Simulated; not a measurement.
# CdCN2, PBE: a self-consistent calculation at fixed positions

Program: an electronic-structure code (development build), plane waves with its own PAW datasets. The cell matches entry 7222161 of the Crystallography Open Database, at 1.005 times its volume per atom.

## Input

Lengths are in Å, energies in eV and positions fractional. Keys for the starting density, mixing and convergence are left out.

```yaml
crystal:
  lattice:
    - [3.537083, 0.0, 0.0]
    - [-1.768541, 3.063208, 0.0]
    - [0.0, -2.042136, 4.859202]
  atoms:
    - { symbol: Cd, position: [0.0, 0.0, 0.0] }
    - { symbol: C, position: [0.5, 1.0, 0.5] }
    - { symbol: "N", position: [0.4175, 0.835, 0.2525] }
    - { symbol: "N", position: [0.5825, 0.165, 0.7475] }
kpoints:
  mp_grid: { grid: [6, 6, 4], shift: [0.0, 0.5, 0.0] }
magnetization:
  spin_polarized: false
scf:
  occupations: { method: fermi_dirac }
  lower_state_search: "off"
hamiltonian:
  pseudopotentials: { kind: paw }
  xc: pbe
basis:
  ecutwfc: 420
```

## Result

- Free energy: -9272.8648 eV per cell, -2318.2162 eV per atom (its zero depends on the PAW datasets)
- Energy extrapolated to zero smearing: -9272.8648 eV per cell
- Valence electrons: 34
- k-points at the start of the run: 45
- Spin: not polarised

Electrons near each atom are the smooth valence density's integral over a sphere (radii in Å: Cd 1.40, C 1.06, N 1.02). The spheres may overlap, only waves up to 11 Å⁻¹ are summed, and the values aren't ionic charges.

| Atom | Electrons |
|---|---|
| Cd 1 | 18.65 |
| C 2 | 5.43 |
| N 3 | 5.39 |
| N 4 | 5.39 |

Long-wave Fourier components of the smooth valence density, as its integral over the cell times exp(-iG·r), in electrons:

| h k l | d, Å | Re | Im |
|---|---|---|---|
| 0 0 1 | 4.859 | 13.6 | 0.00 |
| 0 1 -1 | 2.998 | 5.28 | 0.00 |
| 1 0 0 | 2.998 | 5.28 | 0.00 |
| 1 -1 0 | 2.998 | 5.28 | 0.00 |
| 0 1 0 | 2.824 | 18.3 | 0.00 |
| 1 0 -1 | 2.824 | 18.3 | 0.00 |
| 1 -1 1 | 2.824 | 18.3 | 0.00 |
| 0 0 2 | 2.430 | 7.40 | 0.00 |
| 0 1 -2 | 2.345 | 10.1 | 0.00 |
| 1 0 1 | 2.345 | 10.1 | 0.00 |
| 1 -1 -1 | 2.345 | 10.1 | 0.00 |
| 0 1 1 | 2.112 | 12.6 | 0.00 |
| 1 0 -2 | 2.112 | 12.6 | 0.00 |
| 1 -1 2 | 2.112 | 12.6 | 0.00 |

This state isn't known to be the ground state.
